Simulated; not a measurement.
# Rh2Si4, PBE: a self-consistent calculation at fixed positions

Program: an electronic-structure code (development build), plane waves with its own PAW datasets. The cell is a known structure type with other elements put in, at an estimated volume. It was generated, and needn't be a real material.

## Input

Lengths are in Å, energies in eV and positions fractional. Keys for the starting density, mixing and convergence are left out.

```yaml
crystal:
  lattice:
    - [0.0, 3.639939, 0.0]
    - [3.639939, 0.0, 0.0]
    - [1.819969, 1.819969, -6.300777]
  atoms:
    - { symbol: Rh, position: [0.0, 0.0, 0.0] }
    - { symbol: Rh, position: [0.75, 0.25, 0.5] }
    - { symbol: Si, position: [0.417, 0.417, 0.166] }
    - { symbol: Si, position: [0.167, 0.667, 0.666] }
    - { symbol: Si, position: [0.333, 0.833, 0.334] }
    - { symbol: Si, position: [0.583, 0.583, 0.834] }
kpoints:
  mp_grid: { grid: [5, 5, 3], shift: [0.5, 0.5, 0.0] }
magnetization:
  spin_polarized: false
scf:
  occupations: { method: fermi_dirac }
  lower_state_search: "off"
hamiltonian:
  pseudopotentials: { kind: paw }
  xc: pbe
basis:
  ecutwfc: 420
```

## Result

- Free energy: -15345.2806 eV per cell, -2557.5468 eV per atom (its zero depends on the PAW datasets)
- Energy extrapolated to zero smearing: -15345.2218 eV per cell
- Valence electrons: 50
- k-points at the start of the run: 24
- Spin: not polarised

Electrons near each atom are the smooth valence density's integral over a sphere (radii in Å: Rh 1.40, Si 1.40). The spheres may overlap, only waves up to 11 Å⁻¹ are summed, and the values aren't ionic charges.

| Atom | Electrons |
|---|---|
| Rh 1 | 16.25 |
| Rh 2 | 16.25 |
| Si 3 | 4.21 |
| Si 4 | 4.21 |
| Si 5 | 4.21 |
| Si 6 | 4.21 |

Long-wave Fourier components of the smooth valence density, as its integral over the cell times exp(-iG·r), in electrons:

| h k l | d, Å | Re | Im |
|---|---|---|---|
| 0 1 0 | 3.497 | 9.25 | -9.25 |
| 0 1 1 | 3.497 | 9.25 | 9.25 |
| 1 0 0 | 3.497 | 9.25 | 9.25 |
| 1 0 1 | 3.497 | 9.25 | -9.25 |
| 0 0 2 | 3.150 | 19.9 | 0.00 |
| 0 1 2 | 2.751 | 9.98 | -9.98 |
| 0 1 -1 | 2.751 | 9.98 | 9.98 |
| 1 0 2 | 2.751 | 9.98 | 9.98 |
| 1 0 -1 | 2.751 | 9.98 | -9.98 |
| 1 1 0 | 2.383 | 18.0 | 0.00 |
| 1 -1 1 | 2.383 | 18.0 | 0.00 |
| 1 -1 -1 | 2.383 | 18.0 | 0.00 |
| 1 1 2 | 2.383 | 18.0 | 0.00 |
| 0 1 3 | 2.072 | 7.20 | 7.20 |

This state isn't known to be the ground state.
